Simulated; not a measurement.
# ZnPtC6N6, PBE: a self-consistent calculation at fixed positions

Program: an electronic-structure code (development build), plane waves with its own PAW datasets. The cell is strained, with displaced atoms. It was generated, and needn't be a real material.

## Input

Lengths are in Å, energies in eV and positions fractional. Keys for the starting density, mixing and convergence are left out.

```yaml
crystal:
  lattice:
    - [-0.01661423, 5.4168837, 5.38116463]
    - [5.32459996, 0.06772315, 5.29682725]
    - [5.43859793, 5.44654429, -0.04627482]
  atoms:
    - { symbol: Zn, position: [0.50051464, 0.5065159, 0.50573594] }
    - { symbol: Pt, position: [0.005563, 0.00458321, 0.00426925] }
    - { symbol: C, position: [0.18005457, 0.19769498, 0.81898667] }
    - { symbol: C, position: [0.8016238, 0.81105013, 0.20040723] }
    - { symbol: C, position: [0.80648346, 0.18257377, 0.20652665] }
    - { symbol: C, position: [0.18955209, 0.80418099, 0.80263401] }
    - { symbol: C, position: [0.20133359, 0.80300795, 0.19562214] }
    - { symbol: C, position: [0.7970172, 0.2018139, 0.80510961] }
    - { symbol: "N", position: [0.29387211, 0.28764417, 0.71094102] }
    - { symbol: "N", position: [0.69854613, 0.7113957, 0.28991751] }
    - { symbol: "N", position: [0.704159, 0.30290846, 0.29534153] }
    - { symbol: "N", position: [0.29767011, 0.6957742, 0.71102323] }
    - { symbol: "N", position: [0.30666748, 0.70368624, 0.28362172] }
    - { symbol: "N", position: [0.69876785, 0.2993427, 0.71242238] }
kpoints:
  mp_grid: { grid: [3, 3, 3], shift: [0.0, 0.5, 0.5] }
magnetization:
  spin_polarized: false
scf:
  occupations: { method: fermi_dirac }
  lower_state_search: "off"
hamiltonian:
  pseudopotentials: { kind: paw }
  xc: pbe
basis:
  ecutwfc: 420
```

## Result

- Free energy: -19643.3142 eV per cell, -1403.0939 eV per atom (its zero depends on the PAW datasets)
- Energy extrapolated to zero smearing: -19643.3142 eV per cell
- Valence electrons: 84
- k-points at the start of the run: 14
- Spin: not polarised

Electrons near each atom are the smooth valence density's integral over a sphere (radii in Å: Zn 1.40, Pt 1.40, C 1.06, N 1.02). The spheres may overlap, only waves up to 11 Å⁻¹ are summed, and the values aren't ionic charges.

| Atom | Electrons |
|---|---|
| Zn 1 | 11.17 |
| Pt 2 | 17.38 |
| C 3 | 4.96 |
| C 4 | 4.88 |
| C 5 | 4.75 |
| C 6 | 4.90 |
| C 7 | 5.10 |
| C 8 | 5.11 |
| N 9 | 5.46 |
| N 10 | 5.50 |
| N 11 | 5.38 |
| N 12 | 5.53 |
| N 13 | 5.62 |
| N 14 | 5.67 |

Long-wave Fourier components of the smooth valence density, as its integral over the cell times exp(-iG·r), in electrons:

| h k l | d, Å | Re | Im |
|---|---|---|---|
| 0 0 1 | 6.289 | 5.14 | -0.22 |
| 1 0 0 | 6.243 | 3.55 | -0.34 |
| 1 1 1 | 6.217 | 3.91 | -0.60 |
| 0 1 0 | 6.114 | 4.06 | -0.01 |
| 1 0 1 | 5.397 | 43.5 | -1.48 |
| 0 1 1 | 5.388 | 43.8 | -2.22 |
| 1 1 0 | 5.361 | 43.7 | -1.73 |
| 1 1 2 | 3.848 | 13.0 | -2.56 |
| 1 0 -1 | 3.848 | 13.9 | -0.91 |
| 2 1 1 | 3.818 | 13.8 | -2.58 |
| 0 1 -1 | 3.789 | 13.1 | 0.53 |
| 1 -1 0 | 3.779 | 14.2 | 1.03 |
| 1 2 1 | 3.755 | 13.9 | -3.08 |
| 0 1 2 | 3.284 | 5.00 | -0.44 |

This state isn't known to be the ground state.
